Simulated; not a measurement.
# SmB2Tm3Sc3Sn, PBE: a self-consistent calculation at fixed positions

Program: an electronic-structure code (development build), plane waves with its own PAW datasets. The cell is a stack of two films. It was generated, and needn't be a real material.

## Input

Lengths are in Å, energies in eV and positions fractional. Keys for the starting density, mixing and convergence are left out.

```yaml
crystal:
  lattice:
    - [4.466576, 0.009655, -0.007462]
    - [0.009655, 4.543422, 0.012091]
    - [-0.015681, 0.025408, 9.468882]
  atoms:
    - { symbol: Sm, position: [0.525395, 0.014249, 0.371676] }
    - { symbol: B, position: [0.017287, 0.505698, 0.116673] }
    - { symbol: Tm, position: [0.016085, 0.491718, 0.360955] }
    - { symbol: Tm, position: [0.506205, 0.462991, 0.115551] }
    - { symbol: Tm, position: [0.999788, 0.99264, 0.130504] }
    - { symbol: Sc, position: [0.200723, 0.751999, 0.872826] }
    - { symbol: Sc, position: [0.67985, 0.818734, 0.648671] }
    - { symbol: Sc, position: [0.187541, 0.302433, 0.638831] }
    - { symbol: Sn, position: [0.655001, 0.310829, 0.87494] }
    - { symbol: B, position: [0.168387, 0.799246, 0.643771] }
kpoints:
  mp_grid: { grid: [4, 4, 2], shift: [0.0, 0.0, 0.5] }
magnetization:
  spin_polarized: false
scf:
  occupations: { method: methfessel_paxton, width: 0.1764 }
  lower_state_search: "off"
hamiltonian:
  pseudopotentials: { kind: paw }
  xc: pbe
basis:
  ecutwfc: 420
```

## Result

- Free energy: -59712.8769 eV per cell, -5971.2877 eV per atom (its zero depends on the PAW datasets)
- Energy extrapolated to zero smearing: -59712.8953 eV per cell
- Valence electrons: 138
- k-points at the start of the run: 16
- Spin: not polarised

Electrons near each atom are the smooth valence density's integral over a sphere (radii in Å: Sm 1.40, B 1.15, Tm 1.40, Sc 1.40, Sn 1.40). The spheres may overlap, only waves up to 11 Å⁻¹ are summed, and the values aren't ionic charges.

| Atom | Electrons |
|---|---|
| Sm 1 | 13.98 |
| B 2 | 3.13 |
| Tm 3 | 21.23 |
| Tm 4 | 21.55 |
| Tm 5 | 21.38 |
| Sc 6 | 9.78 |
| Sc 7 | 9.85 |
| Sc 8 | 9.78 |
| Sn 9 | 12.55 |
| B 10 | 2.96 |

Long-wave Fourier components of the smooth valence density, as its integral over the cell times exp(-iG·r), in electrons:

| h k l | d, Å | Re | Im |
|---|---|---|---|
| 0 0 1 | 9.469 | 11.1 | -25.0 |
| 0 0 2 | 4.734 | -7.57 | -9.10 |
| 0 1 0 | 4.543 | -11.5 | -5.27 |
| 1 0 0 | 4.466 | 6.73 | -0.71 |
| 0 1 1 | 4.105 | -5.99 | 1.38 |
| 0 1 -1 | 4.088 | 2.49 | -7.68 |
| 1 0 -1 | 4.045 | -7.65 | 13.3 |
| 1 0 1 | 4.034 | -5.80 | -7.96 |
| 0 1 2 | 3.287 | -0.02 | -11.7 |
| 0 1 -2 | 3.269 | -2.61 | 8.38 |
| 1 0 -2 | 3.254 | -3.50 | -1.51 |
| 1 0 2 | 3.244 | -7.36 | 1.90 |
| 1 1 0 | 3.192 | 8.74 | 10.9 |
| 1 -1 0 | 3.178 | 2.21 | -2.87 |

This state isn't known to be the ground state.
